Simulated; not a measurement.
# Co2Ca2N2, r2SCAN0: a self-consistent calculation at fixed positions

Program: an electronic-structure code (development build), plane waves with its own PAW datasets. The cell is a known structure type with other elements put in, at an estimated volume. It was generated, and needn't be a real material.

## Input

Lengths are in Å, energies in eV and positions fractional. Keys for the starting density, mixing and convergence are left out.

```yaml
crystal:
  lattice:
    - [3.391375, 0.0, 0.0]
    - [0.0, 3.391375, 0.0]
    - [0.0, 0.0, 7.179836]
  atoms:
    - { symbol: Co, position: [0.0, 0.5, 0.0839], spin: 3.0 }
    - { symbol: Co, position: [0.5, 0.0, 0.9161], spin: 3.0 }
    - { symbol: Ca, position: [0.0, 0.5, 0.6503] }
    - { symbol: Ca, position: [0.5, 0.0, 0.3497] }
    - { symbol: "N", position: [0.0, 0.5, 0.33] }
    - { symbol: "N", position: [0.5, 0.0, 0.67] }
kpoints:
  mp_grid: { grid: [5, 5, 3], shift: [0, 0, 0] }
magnetization:
  spin_polarized: true
scf:
  occupations: { method: gaussian, width: 0.0838 }
hamiltonian:
  pseudopotentials: { kind: paw }
  xc: r2scan0
basis:
  ecutwfc: 500
```

## Result

- Free energy: -14672.4699 eV per cell, -2445.4116 eV per atom (its zero depends on the PAW datasets)
- Energy extrapolated to zero smearing: -14672.4686 eV per cell
- Valence electrons: 64
- k-points at the start of the run: 12
- Spin: collinear
- Total spin moment of the cell: about 6.0 μB

Electrons near each atom are the smooth valence density's integral over a sphere (radii in Å: Co 1.39, Ca 1.40, N 1.02). The spheres may overlap, only waves up to 11 Å⁻¹ are summed, and the values aren't ionic charges. The spin moments are the program's own, from other spheres that don't overlap.

| Atom | Electrons | Spin moment, μB |
|---|---|---|
| Co 1 | 16.75 | 2.40 |
| Co 2 | 16.75 | 2.40 |
| Ca 3 | 8.78 | 0.02 |
| Ca 4 | 8.78 | 0.02 |
| N 5 | 5.01 | 0.35 |
| N 6 | 5.01 | 0.35 |

Long-wave Fourier components of the smooth valence density, as its integral over the cell times exp(-iG·r), in electrons:

| h k l | d, Å | Re | Im |
|---|---|---|---|
| 0 0 1 | 7.180 | 12.7 | 0.00 |
| 0 0 2 | 3.590 | 4.99 | 0.00 |
| 0 1 1 | 3.067 | 0.00 | 9.61 |
| 0 1 -1 | 3.067 | 0.00 | -9.61 |
| 1 0 1 | 3.067 | 0.00 | -9.61 |
| 1 0 -1 | 3.067 | 0.00 | 9.61 |
| 0 1 2 | 2.465 | 0.00 | 23.4 |
| 0 1 -2 | 2.465 | 0.00 | -23.4 |
| 1 0 2 | 2.465 | 0.00 | -23.4 |
| 1 0 -2 | 2.465 | 0.00 | 23.4 |
| 1 1 0 | 2.398 | -36.4 | 0.00 |
| 1 -1 0 | 2.398 | -36.4 | 0.00 |
| 0 0 3 | 2.393 | 14.1 | 0.00 |
| 1 1 1 | 2.275 | -10.5 | 0.00 |

This state isn't known to be the ground state. A hybrid can settle in a wrong state on a partly filled d or f shell, so these values are doubtful.
